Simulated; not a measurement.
# CaSnB2O6, a composed functional: a self-consistent calculation at fixed positions

Program: an electronic-structure code (development build), plane waves with its own PAW datasets. The cell is a slab in vacuum. It was generated, and needn't be a real material.

## Input

Lengths are in Å, energies in eV and positions fractional. Keys for the starting density, mixing and convergence are left out.

```yaml
crystal:
  lattice:
    - [8.920135, 0.0, 0.0]
    - [1.320361, -4.639434, 0.0]
    - [0.0, 0.0, 12.51115]
  atoms:
    - { symbol: Ca, position: [0.668703, 0.723802, 0.178411] }
    - { symbol: Sn, position: [0.354546, 0.386278, 0.079073] }
    - { symbol: B, position: [0.690145, 0.217197, 0.018391] }
    - { symbol: B, position: [0.021472, 0.547995, 0.137572] }
    - { symbol: O, position: [0.577512, 0.38869, 0.078362] }
    - { symbol: O, position: [0.412932, 0.018792, 0.16329] }
    - { symbol: O, position: [0.704236, 0.921658, 0.010509] }
    - { symbol: O, position: [0.131177, 0.378796, 0.07618] }
    - { symbol: O, position: [0.916639, 0.436152, 0.187823] }
    - { symbol: O, position: [0.004207, 0.832746, 0.143637] }
kpoints:
  mp_grid: { grid: [2, 4, 1], shift: [0.5, 0.0, 0.0] }
magnetization:
  spin_polarized: false
scf:
  occupations: { method: fermi_dirac, width: 0.0546 }
  lower_state_search: "off"
hamiltonian:
  pseudopotentials: { kind: paw }
  xc:
    exchange: { pbe: { weight: 1.0, kappa: 1.003, mu: 0.1223 } }
    correlation: pbesol
basis:
  ecutwfc: 420
```

## Result

- Free energy: -11412.5795 eV per cell, -1141.2579 eV per atom (its zero depends on the PAW datasets)
- Energy extrapolated to zero smearing: -11412.5392 eV per cell
- Valence electrons: 66
- k-points at the start of the run: 4
- Spin: not polarised

Electrons near each atom are the smooth valence density's integral over a sphere (radii in Å: Ca 1.40, Sn 1.40, B 1.15, O 0.95). The spheres may overlap, only waves up to 11 Å⁻¹ are summed, and the values aren't ionic charges.

| Atom | Electrons |
|---|---|
| Ca 1 | 8.48 |
| Sn 2 | 12.46 |
| B 3 | 4.16 |
| B 4 | 5.78 |
| O 5 | 5.89 |
| O 6 | 5.53 |
| O 7 | 5.68 |
| O 8 | 5.82 |
| O 9 | 5.73 |
| O 10 | 5.66 |

Long-wave Fourier components of the smooth valence density, as its integral over the cell times exp(-iG·r), in electrons:

| h k l | d, Å | Re | Im |
|---|---|---|---|
| 0 0 1 | 12.511 | 46.0 | -38.6 |
| 1 0 0 | 8.579 | -7.10 | 3.42 |
| 1 0 1 | 7.076 | -5.77 | 1.67 |
| 1 0 -1 | 7.076 | -8.95 | -0.74 |
| 0 0 2 | 6.256 | 7.22 | -44.2 |
| 1 0 2 | 5.055 | -10.0 | 0.39 |
| 1 0 -2 | 5.055 | -3.99 | -6.67 |
| 1 1 0 | 4.648 | -16.0 | 11.0 |
| 0 1 0 | 4.639 | -10.4 | -3.50 |
| 1 1 1 | 4.357 | -8.49 | 25.1 |
| 1 1 -1 | 4.357 | -8.64 | 2.02 |
| 0 1 1 | 4.350 | -6.40 | 1.13 |
| 0 1 -1 | 4.350 | -8.90 | -13.1 |
| 2 0 0 | 4.290 | 2.90 | -1.22 |

This state isn't known to be the ground state.
